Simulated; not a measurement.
# DyBrBi2O4, PBE: a self-consistent calculation at fixed positions

Program: an electronic-structure code (development build), plane waves with its own PAW datasets. The cell is strained, with displaced atoms. It was generated, and needn't be a real material.

## Input

Lengths are in Å, energies in eV and positions fractional. Keys for the starting density, mixing and convergence are left out.

```yaml
crystal:
  lattice:
    - [3.939082, -0.011004, 0.006455]
    - [-0.011004, 3.913542, -0.037262]
    - [0.015242, -0.087989, 9.357756]
  atoms:
    - { symbol: Dy, position: [0.993155, 0.993342, 0.994387] }
    - { symbol: Br, position: [0.943931, 0.004933, 0.528375] }
    - { symbol: Bi, position: [0.51558, 0.520065, 0.740507] }
    - { symbol: Bi, position: [0.487309, 0.520714, 0.279144] }
    - { symbol: O, position: [0.481665, 0.964023, 0.825572] }
    - { symbol: O, position: [0.989735, 0.512871, 0.831854] }
    - { symbol: O, position: [0.503907, 0.052302, 0.16429] }
    - { symbol: O, position: [0.01746, 0.540996, 0.145309] }
kpoints:
  mp_grid: { grid: [5, 5, 2], shift: [0.5, 0.5, 0.0] }
magnetization:
  spin_polarized: false
scf:
  occupations: { method: fermi_dirac }
  lower_state_search: "off"
hamiltonian:
  pseudopotentials: { kind: paw }
  xc: pbe
basis:
  ecutwfc: 420
```

## Result

- Free energy: -40450.9743 eV per cell, -5056.3718 eV per atom (its zero depends on the PAW datasets)
- Energy extrapolated to zero smearing: -40450.5953 eV per cell
- Valence electrons: 81
- k-points at the start of the run: 26
- Spin: not polarised

Electrons near each atom are the smooth valence density's integral over a sphere (radii in Å: Dy 1.40, Br 1.40, Bi 1.40, O 0.95). The spheres may overlap, only waves up to 11 Å⁻¹ are summed, and the values aren't ionic charges.

| Atom | Electrons |
|---|---|
| Dy 1 | 17.78 |
| Br 2 | 6.06 |
| Bi 3 | 13.13 |
| Bi 4 | 12.68 |
| O 5 | 5.79 |
| O 6 | 5.73 |
| O 7 | 5.66 |
| O 8 | 5.63 |

Long-wave Fourier components of the smooth valence density, as the integral over the cell of the density times exp(-iG·r), in electrons:

| h k l | d, Å | Re | Im |
|---|---|---|---|
| 0 0 1 | 9.357 | 21.2 | 2.68 |
| 0 0 2 | 4.678 | -10.5 | 0.98 |
| 1 0 0 | 3.939 | -0.80 | 1.59 |
| 0 1 0 | 3.913 | -0.65 | 4.19 |
| 1 0 1 | 3.635 | 11.7 | 0.26 |
| 0 1 -1 | 3.635 | 13.6 | 0.33 |
| 1 0 -1 | 3.626 | 15.6 | -2.28 |
| 0 1 1 | 3.586 | 10.3 | 1.81 |
| 0 0 3 | 3.119 | -2.14 | -0.99 |
| 0 1 -2 | 3.030 | 31.1 | -0.09 |
| 1 0 2 | 3.018 | 32.0 | -0.52 |
| 1 0 -2 | 3.009 | 31.2 | 3.59 |
| 0 1 2 | 2.974 | 27.1 | -3.51 |
| 1 -1 0 | 2.784 | 11.6 | 0.55 |

This state isn't known to be the ground state. Spin polarisation was switched off, and a magnetic state may lie much lower.
